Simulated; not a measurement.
# LuRu, r2SCAN: a self-consistent calculation at fixed positions

Program: an electronic-structure code (development build), plane waves with its own PAW datasets. The cell is a crystal's, with a point defect. It was generated, and needn't be a real material.

## Input

Lengths are in Å, energies in eV and positions fractional. Keys for the starting density, mixing and convergence are left out.

```yaml
crystal:
  lattice:
    - [3.325555, -0.050757, 0.144877]
    - [-0.050757, 3.46817, -0.077863]
    - [0.144877, -0.077863, 3.480286]
  atoms:
    - { symbol: Lu, position: [0.052304, 0.025348, 0.948696] }
    - { symbol: Ru, position: [0.503304, 0.530799, 0.534726] }
kpoints:
  mp_grid: { grid: [5, 5, 5], shift: [0.0, 0.0, 0.0] }
magnetization:
  spin_polarized: false
scf:
  occupations: { method: tetrahedron }
  lower_state_search: "off"
hamiltonian:
  pseudopotentials: { kind: paw }
  xc: r2scan
basis:
  ecutwfc: 500
```

## Result

- Free energy: -20634.7594 eV per cell, -10317.3797 eV per atom (its zero depends on the PAW datasets)
- Valence electrons: 41
- k-points at the start of the run: 63
- Spin: not polarised

Electrons near each atom are the smooth valence density's integral over a sphere (radii in Å: Lu 1.40, Ru 1.40). The spheres may overlap, only waves up to 11 Å⁻¹ are summed, and the values aren't ionic charges.

| Atom | Electrons |
|---|---|
| Lu 1 | 23.07 |
| Ru 2 | 15.13 |

Long-wave Fourier components of the smooth valence density, as the integral over the cell of the density times exp(-iG·r), in electrons:

| h k l | d, Å | Re | Im |
|---|---|---|---|
| 0 0 1 | 3.468 | 6.97 | 8.31 |
| 0 1 0 | 3.465 | 7.64 | -0.84 |
| 1 0 0 | 3.316 | 6.61 | -5.68 |
| 0 1 -1 | 2.506 | 21.5 | -6.86 |
| 1 0 1 | 2.504 | 23.1 | -2.01 |
| 1 -1 0 | 2.429 | 22.3 | -1.17 |
| 0 1 1 | 2.400 | 21.5 | -0.64 |
| 1 1 0 | 2.364 | 20.1 | -8.41 |
| 1 0 -1 | 2.302 | 18.4 | -7.21 |
| 1 -1 1 | 2.081 | 6.78 | 2.27 |
| 1 1 1 | 1.982 | 7.14 | 0.32 |
| 1 1 -1 | 1.926 | 2.96 | -8.76 |
| 1 -1 -1 | 1.909 | 5.66 | -7.65 |
| 0 0 2 | 1.734 | 12.5 | 4.55 |

This state isn't known to be the ground state.
